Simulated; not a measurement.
# Pt2YbSi2, r2SCAN: a self-consistent calculation at fixed positions

Program: an electronic-structure code (development build), plane waves with its own PAW datasets. The cell is a known structure type with other elements put in, at an estimated volume. It was generated, and needn't be a real material.

## Input

Lengths are in Å, energies in eV and positions fractional. Keys for the starting density, mixing and convergence are left out.

```yaml
crystal:
  lattice:
    - [0.0, 4.131409, 0.0]
    - [4.131409, 0.0, 0.0]
    - [2.065705, 2.065705, -4.842625]
  atoms:
    - { symbol: Pt, position: [0.75, 0.25, 0.5] }
    - { symbol: Pt, position: [0.25, 0.75, 0.5] }
    - { symbol: Yb, position: [0.0, 0.0, 0.0] }
    - { symbol: Si, position: [0.375, 0.375, 0.25] }
    - { symbol: Si, position: [0.625, 0.625, 0.75] }
kpoints:
  mp_grid: { grid: [5, 5, 4], shift: [0.0, 0.0, 0.5] }
magnetization:
  spin_polarized: false
scf:
  occupations: { method: fermi_dirac }
  lower_state_search: standard
hamiltonian:
  pseudopotentials: { kind: paw }
  xc: r2scan
basis:
  ecutwfc: 500
```

## Result

- Free energy: -40162.6081 eV per cell, -8032.5216 eV per atom (its zero depends on the PAW datasets)
- Energy extrapolated to zero smearing: -40162.5349 eV per cell
- Valence electrons: 68
- k-points at the start of the run: 30
- Spin: not polarised

Electrons near each atom are the smooth valence density's integral over a sphere (radii in Å: Pt 1.40, Yb 1.40, Si 1.40). The spheres may overlap, only waves up to 11 Å⁻¹ are summed, and the values aren't ionic charges.

| Atom | Electrons |
|---|---|
| Pt 1 | 17.40 |
| Pt 2 | 17.40 |
| Yb 3 | 22.05 |
| Si 4 | 3.99 |
| Si 5 | 3.99 |

Long-wave Fourier components of the smooth valence density, as its integral over the cell times exp(-iG·r), in electrons:

| h k l | d, Å | Re | Im |
|---|---|---|---|
| 0 0 1 | 4.843 | -9.07 | 0.00 |
| 0 1 0 | 3.800 | 16.0 | 0.00 |
| 1 0 0 | 3.800 | 16.0 | 0.00 |
| 0 1 1 | 3.800 | 16.0 | 0.00 |
| 1 0 1 | 3.800 | 16.0 | 0.00 |
| 1 -1 0 | 2.921 | -3.15 | 0.00 |
| 1 1 1 | 2.921 | -3.15 | 0.00 |
| 0 1 2 | 2.544 | 15.5 | 0.00 |
| 0 1 -1 | 2.544 | 15.5 | 0.00 |
| 1 0 2 | 2.544 | 15.5 | 0.00 |
| 1 0 -1 | 2.544 | 15.5 | 0.00 |
| 1 1 0 | 2.501 | 32.4 | 0.00 |
| 1 1 2 | 2.501 | 32.4 | 0.00 |
| 1 -1 1 | 2.501 | 32.4 | 0.00 |

This state isn't known to be the ground state.
